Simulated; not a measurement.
# Sr3Pd3Sb2, PBE with spin-orbit coupling: a self-consistent calculation at fixed positions

Program: an electronic-structure code (development build), plane waves with its own PAW datasets. The cell is a known structure type with other elements put in, at an estimated volume. It was generated, and needn't be a real material.

## Input

Lengths are in Å, energies in eV and positions fractional. Keys for the starting density, mixing and convergence are left out.

```yaml
crystal:
  lattice:
    - [3.030282, 5.248601, 0.0]
    - [-3.030282, 5.248601, 0.0]
    - [-3.030282, 1.749531, 6.800851]
  atoms:
    - { symbol: Sr, position: [0.5, 0.0, 0.5] }
    - { symbol: Sr, position: [0.0813, 0.8374, 0.2439] }
    - { symbol: Sr, position: [0.9187, 0.1626, 0.7561] }
    - { symbol: Pd, position: [0.5, 0.5, 0.0], spin: 1, spin_axis: [-0.39621, 0.22875, 0.88921] }
    - { symbol: Pd, position: [0.0, 0.5, 0.0], spin: 1, spin_axis: [-0.39621, 0.22875, 0.88921] }
    - { symbol: Pd, position: [0.5, 0.0, 0.0], spin: 1, spin_axis: [-0.39621, 0.22875, 0.88921] }
    - { symbol: Sb, position: [0.2471, 0.5058, 0.7413] }
    - { symbol: Sb, position: [0.7529, 0.4942, 0.2587] }
kpoints:
  mp_grid: { grid: [4, 4, 3], shift: [0.0, 0.5, 0.0] }
magnetization:
  noncollinear: true
  spin_orbit: true
scf:
  occupations: { method: fermi_dirac }
hamiltonian:
  pseudopotentials: { kind: paw_fr }
  xc: pbe
basis:
  ecutwfc: 420
```

## Result

- Free energy: -44538.5193 eV per cell, -5567.3149 eV per atom (its zero depends on the PAW datasets)
- Energy extrapolated to zero smearing: -44538.4924 eV per cell
- Valence electrons: 114
- k-points at the start of the run: 24
- Spin: spinor wavefunctions, with every site's spin moment under 0.01 μB

Electrons near each atom are the smooth valence density's integral over a sphere (radii in Å: Sr 1.40, Pd 1.40, Sb 1.40). The spheres may overlap, only waves up to 11 Å⁻¹ are summed, and the values aren't ionic charges.

| Atom | Electrons |
|---|---|
| Sr 1 | 7.95 |
| Sr 2 | 8.03 |
| Sr 3 | 8.03 |
| Pd 4 | 17.41 |
| Pd 5 | 17.41 |
| Pd 6 | 17.41 |
| Sb 7 | 13.43 |
| Sb 8 | 13.43 |

Long-wave Fourier components of the smooth valence density, as its integral over the cell times exp(-iG·r), in electrons:

| h k l | d, Å | Re | Im |
|---|---|---|---|
| 0 0 1 | 6.801 | 40.5 | 0.00 |
| 0 1 1 | 5.083 | -9.52 | 0.00 |
| 1 0 0 | 5.083 | -9.53 | 0.00 |
| 1 1 0 | 5.083 | -9.53 | 0.00 |
| 0 1 0 | 4.667 | -24.7 | 0.00 |
| 1 0 -1 | 4.667 | -24.7 | 0.00 |
| 1 1 1 | 4.667 | -24.7 | 0.00 |
| 1 1 -1 | 3.658 | 7.62 | 0.00 |
| 0 1 2 | 3.658 | 7.61 | 0.00 |
| 1 0 1 | 3.658 | 7.62 | 0.00 |
| 0 0 2 | 3.400 | 13.5 | 0.00 |
| 0 1 -1 | 3.221 | -23.5 | 0.00 |
| 1 0 -2 | 3.221 | -23.6 | 0.00 |
| 1 1 2 | 3.221 | -23.6 | 0.00 |

This state isn't known to be the ground state.
